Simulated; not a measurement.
# Li4Al3, PBE with spin-orbit coupling: a self-consistent calculation at fixed positions

Program: an electronic-structure code (development build), plane waves with its own PAW datasets. The cell is a crystal's, with a point defect. It was generated, and needn't be a real material.

## Input

Lengths are in Å, energies in eV and positions fractional. Keys for the starting density, mixing and convergence are left out.

```yaml
crystal:
  lattice:
    - [5.523015, 2.765269, 0.050027]
    - [0.001875, 5.526787, -0.021797]
    - [0.043581, -0.015592, 3.979775]
  atoms:
    - { symbol: Li, position: [0.997647, 0.000874, 0.009284] }
    - { symbol: Li, position: [0.011405, 0.503761, 0.002848] }
    - { symbol: Li, position: [0.482166, 0.25396, 0.998068] }
    - { symbol: Li, position: [0.488498, 0.762297, 0.005373] }
    - { symbol: Al, position: [0.254427, 0.62418, 0.5058] }
    - { symbol: Al, position: [0.745999, 0.380619, 0.499766] }
    - { symbol: Al, position: [0.760445, 0.863496, 0.50245] }
kpoints:
  mp_grid: { grid: [3, 4, 5], shift: [0.0, 0.5, 0.5] }
magnetization:
  noncollinear: true
  spin_orbit: true
scf:
  occupations: { method: fermi_dirac }
hamiltonian:
  pseudopotentials: { kind: paw_fr }
  xc: pbe
basis:
  ecutwfc: 420
```

## Result

- Free energy: -2431.1168 eV per cell, -347.3024 eV per atom (its zero depends on the PAW datasets)
- Energy extrapolated to zero smearing: -2431.0690 eV per cell
- Valence electrons: 21
- k-points at the start of the run: 30
- Spin: spinor wavefunctions, with every site's spin moment under 0.01 μB

Electrons near each atom are the smooth valence density's integral over a sphere (radii in Å: Li 1.40, Al 1.40). The spheres may overlap, only waves up to 11 Å⁻¹ are summed, and the values aren't ionic charges.

| Atom | Electrons |
|---|---|
| Li 1 | 2.81 |
| Li 2 | 2.82 |
| Li 3 | 2.78 |
| Li 4 | 2.79 |
| Al 5 | 1.96 |
| Al 6 | 1.97 |
| Al 7 | 1.99 |

Long-wave Fourier components of the smooth valence density, as its integral over the cell times exp(-iG·r), in electrons:

| h k l | d, Å | Re | Im |
|---|---|---|---|
| 1 0 0 | 5.521 | 0.05 | 1.34 |
| 1 1 0 | 4.944 | 1.01 | 1.41 |
| 0 1 0 | 4.941 | -1.22 | 1.37 |
| 0 0 1 | 3.979 | 5.12 | -0.15 |
| 1 0 1 | 3.262 | 0.03 | -1.16 |
| 1 0 -1 | 3.195 | -0.01 | -0.86 |
| 0 1 -1 | 3.125 | 0.41 | -0.25 |
| 1 1 1 | 3.104 | -0.59 | -0.19 |
| 1 1 -1 | 3.095 | -0.38 | -0.04 |
| 0 1 1 | 3.074 | 0.51 | -0.39 |
| 2 1 0 | 3.065 | 0.55 | 0.07 |
| 1 -1 0 | 3.062 | -0.24 | 0.38 |
| 1 2 0 | 2.763 | 6.07 | -0.25 |
| 2 0 0 | 2.760 | 6.16 | 0.48 |

This state isn't known to be the ground state.
